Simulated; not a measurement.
# Ir3Hf, PBE: a self-consistent calculation at fixed positions

Program: an electronic-structure code (development build), plane waves with its own PAW datasets. The cell matches entry 1537853 of the Crystallography Open Database, at 1.036 times its volume per atom.

## Input

Lengths are in Å, energies in eV and positions fractional. Keys for the starting density, mixing and convergence are left out.

```yaml
crystal:
  lattice:
    - [3.981698, 0.0, 0.0]
    - [0.0, 3.981698, 0.0]
    - [0.0, 0.0, 3.981698]
  atoms:
    - { symbol: Ir, position: [0.0, 0.5, 0.5] }
    - { symbol: Ir, position: [0.5, 0.0, 0.5] }
    - { symbol: Ir, position: [0.5, 0.5, 0.0] }
    - { symbol: Hf, position: [0.0, 0.0, 0.0] }
kpoints:
  mp_grid: { grid: [5, 5, 5], shift: [0.5, 0.5, 0.5] }
magnetization:
  spin_polarized: false
scf:
  occupations: { method: fermi_dirac }
  lower_state_search: "off"
hamiltonian:
  pseudopotentials: { kind: paw }
  xc: pbe
basis:
  ecutwfc: 420
```

## Result

- Free energy: -51530.3745 eV per cell, -12882.5936 eV per atom (its zero depends on the PAW datasets)
- Energy extrapolated to zero smearing: -51530.3101 eV per cell
- Valence electrons: 77
- k-points at the start of the run: 10
- Spin: not polarised

Electrons near each atom are the smooth valence density's integral over a sphere (radii in Å: Ir 1.40, Hf 1.40). The spheres may overlap, only waves up to 11 Å⁻¹ are summed, and the values aren't ionic charges.

| Atom | Electrons |
|---|---|
| Ir 1 | 16.08 |
| Ir 2 | 16.08 |
| Ir 3 | 16.08 |
| Hf 4 | 24.25 |

Long-wave Fourier components of the smooth valence density, as its integral over the cell times exp(-iG·r), in electrons:

| h k l | d, Å | Re | Im |
|---|---|---|---|
| 0 0 1 | 3.982 | 7.93 | 0.00 |
| 0 1 0 | 3.982 | 7.93 | 0.00 |
| 1 0 0 | 3.982 | 7.93 | 0.00 |
| 0 1 1 | 2.816 | 7.33 | 0.00 |
| 0 1 -1 | 2.816 | 7.33 | 0.00 |
| 1 0 1 | 2.816 | 7.33 | 0.00 |
| 1 0 -1 | 2.816 | 7.33 | 0.00 |
| 1 1 0 | 2.816 | 7.33 | 0.00 |
| 1 -1 0 | 2.816 | 7.33 | 0.00 |
| 1 1 1 | 2.299 | 35.4 | 0.00 |
| 1 1 -1 | 2.299 | 35.4 | 0.00 |
| 1 -1 1 | 2.299 | 35.4 | 0.00 |
| 1 -1 -1 | 2.299 | 35.4 | 0.00 |
| 0 0 2 | 1.991 | 28.9 | 0.00 |

This state isn't known to be the ground state.
